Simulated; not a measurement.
# F6TiIn2K, r2SCANh: a self-consistent calculation at fixed positions

Program: an electronic-structure code (development build), plane waves with its own PAW datasets. The cell is a known structure type with other elements put in, at an estimated volume. It was generated, and needn't be a real material.

## Input

Lengths are in Å, energies in eV and positions fractional. Keys for the starting density, mixing and convergence are left out.

```yaml
crystal:
  lattice:
    - [0.0, 4.211882, 4.211882]
    - [4.211882, 0.0, 4.211882]
    - [4.211882, 4.211882, 0.0]
  atoms:
    - { symbol: F, position: [0.7807, 0.2193, 0.2193] }
    - { symbol: F, position: [0.2193, 0.7807, 0.2193] }
    - { symbol: F, position: [0.2193, 0.7807, 0.7807] }
    - { symbol: F, position: [0.7807, 0.2193, 0.7807] }
    - { symbol: F, position: [0.2193, 0.2193, 0.7807] }
    - { symbol: F, position: [0.7807, 0.7807, 0.2193] }
    - { symbol: Ti, position: [0.0, 0.0, 0.0] }
    - { symbol: In, position: [0.25, 0.25, 0.25] }
    - { symbol: In, position: [0.75, 0.75, 0.75] }
    - { symbol: K, position: [0.5, 0.5, 0.5] }
kpoints:
  mp_grid: { grid: [2, 2, 2], shift: [0, 0, 0] }
magnetization:
  spin_polarized: false
scf:
  occupations: { method: fermi_dirac, width: 0.0492 }
hamiltonian:
  pseudopotentials: { kind: paw }
  xc: r2scanh
basis:
  ecutwfc: 500
```

## Result

The hybrid ran on the mesh above. Its free energy and density were then corrected to a 4×4×4 mesh, by adding the change that an r2SCAN run showed between the two meshes.

- Free energy: -20135.5564 eV per cell, -2013.5556 eV per atom (its zero depends on the PAW datasets)
- Valence electrons: 89
- k-points at the start of the run: 3
- Spin: not polarised

Electrons near each atom are the smooth valence density's integral over a sphere (radii in Å: F 0.96, Ti 1.40, In 1.40, K 1.40). The spheres may overlap, only waves up to 11 Å⁻¹ are summed, and the values aren't ionic charges.

| Atom | Electrons |
|---|---|
| F 1 | 6.80 |
| F 2 | 6.80 |
| F 3 | 6.80 |
| F 4 | 6.80 |
| F 5 | 6.80 |
| F 6 | 6.80 |
| Ti 7 | 12.84 |
| In 8 | 11.24 |
| In 9 | 11.24 |
| K 10 | 8.05 |

Long-wave Fourier components of the smooth valence density, as its integral over the cell times exp(-iG·r), in electrons:

| h k l | d, Å | Re | Im |
|---|---|---|---|
| 0 0 1 | 4.864 | 9.83 | 0.00 |
| 0 1 0 | 4.864 | 9.83 | 0.00 |
| 1 0 0 | 4.864 | 9.83 | 0.00 |
| 1 1 1 | 4.864 | 9.83 | 0.00 |
| 0 1 1 | 4.212 | 9.70 | 0.00 |
| 1 0 1 | 4.212 | 9.70 | 0.00 |
| 1 1 0 | 4.212 | 9.70 | 0.00 |
| 0 1 -1 | 2.978 | 17.8 | 0.00 |
| 1 0 -1 | 2.978 | 17.8 | 0.00 |
| 1 1 2 | 2.978 | 17.8 | 0.00 |
| 1 2 1 | 2.978 | 17.8 | 0.00 |
| 1 -1 0 | 2.978 | 17.8 | 0.00 |
| 2 1 1 | 2.978 | 17.8 | 0.00 |
| 0 1 2 | 2.540 | 0.32 | 0.00 |

This state isn't known to be the ground state.
